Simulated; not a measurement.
# SmSb2, r2SCAN: a self-consistent calculation at fixed positions

Program: an electronic-structure code (development build), plane waves with its own PAW datasets. The cell is a crystal's, with a point defect. It was generated, and needn't be a real material.

## Input

Lengths are in Å, energies in eV and positions fractional. Keys for the starting density, mixing and convergence are left out.

```yaml
crystal:
  lattice:
    - [-3.121494, 6.109637, 3.08355]
    - [3.139147, 0.002929, 3.095346]
    - [3.136245, 3.059279, 0.00583]
  atoms:
    - { symbol: Sm, position: [0.992136, 0.942933, 0.080854] }
    - { symbol: Sb, position: [0.232664, 0.756481, 0.500288] }
    - { symbol: Sb, position: [0.715264, 0.180081, 0.514335] }
kpoints:
  mp_grid: { grid: [3, 5, 5], shift: [0.5, 0.0, 0.0] }
magnetization:
  spin_polarized: false
scf:
  occupations: { method: fermi_dirac, width: 0.0762 }
  lower_state_search: standard
hamiltonian:
  pseudopotentials: { kind: paw }
  xc: r2scan
basis:
  ecutwfc: 500
```

## Result

- Free energy: -21250.8935 eV per cell, -7083.6312 eV per atom (its zero depends on the PAW datasets)
- Energy extrapolated to zero smearing: -21250.8198 eV per cell
- Valence electrons: 46
- k-points at the start of the run: 38
- Spin: not polarised

Electrons near each atom are the smooth valence density's integral over a sphere (radii in Å: Sm 1.40, Sb 1.40). The spheres may overlap, only waves up to 11 Å⁻¹ are summed, and the values aren't ionic charges.

| Atom | Electrons |
|---|---|
| Sm 1 | 13.74 |
| Sb 2 | 13.08 |
| Sb 3 | 12.97 |

Long-wave Fourier components of the smooth valence density, as its integral over the cell times exp(-iG·r), in electrons:

| h k l | d, Å | Re | Im |
|---|---|---|---|
| 1 0 0 | 7.128 | 12.5 | 0.42 |
| 0 1 1 | 3.771 | 6.20 | -2.26 |
| 0 1 0 | 3.730 | 14.5 | 4.64 |
| 1 0 1 | 3.699 | 9.33 | -4.57 |
| 1 1 1 | 3.578 | -8.59 | -7.12 |
| 1 -1 0 | 3.573 | -10.2 | -2.37 |
| 0 0 1 | 3.569 | -11.4 | -3.98 |
| 2 0 0 | 3.564 | -9.03 | -5.48 |
| 1 -1 -1 | 3.133 | 26.9 | 1.95 |
| 1 1 0 | 3.090 | 24.4 | 9.68 |
| 2 0 1 | 3.056 | 25.3 | 1.55 |
| 1 0 -1 | 2.848 | 8.49 | 4.68 |
| 2 -1 0 | 2.838 | 5.58 | -2.37 |
| 2 1 1 | 2.825 | 12.5 | 1.85 |

This state isn't known to be the ground state.
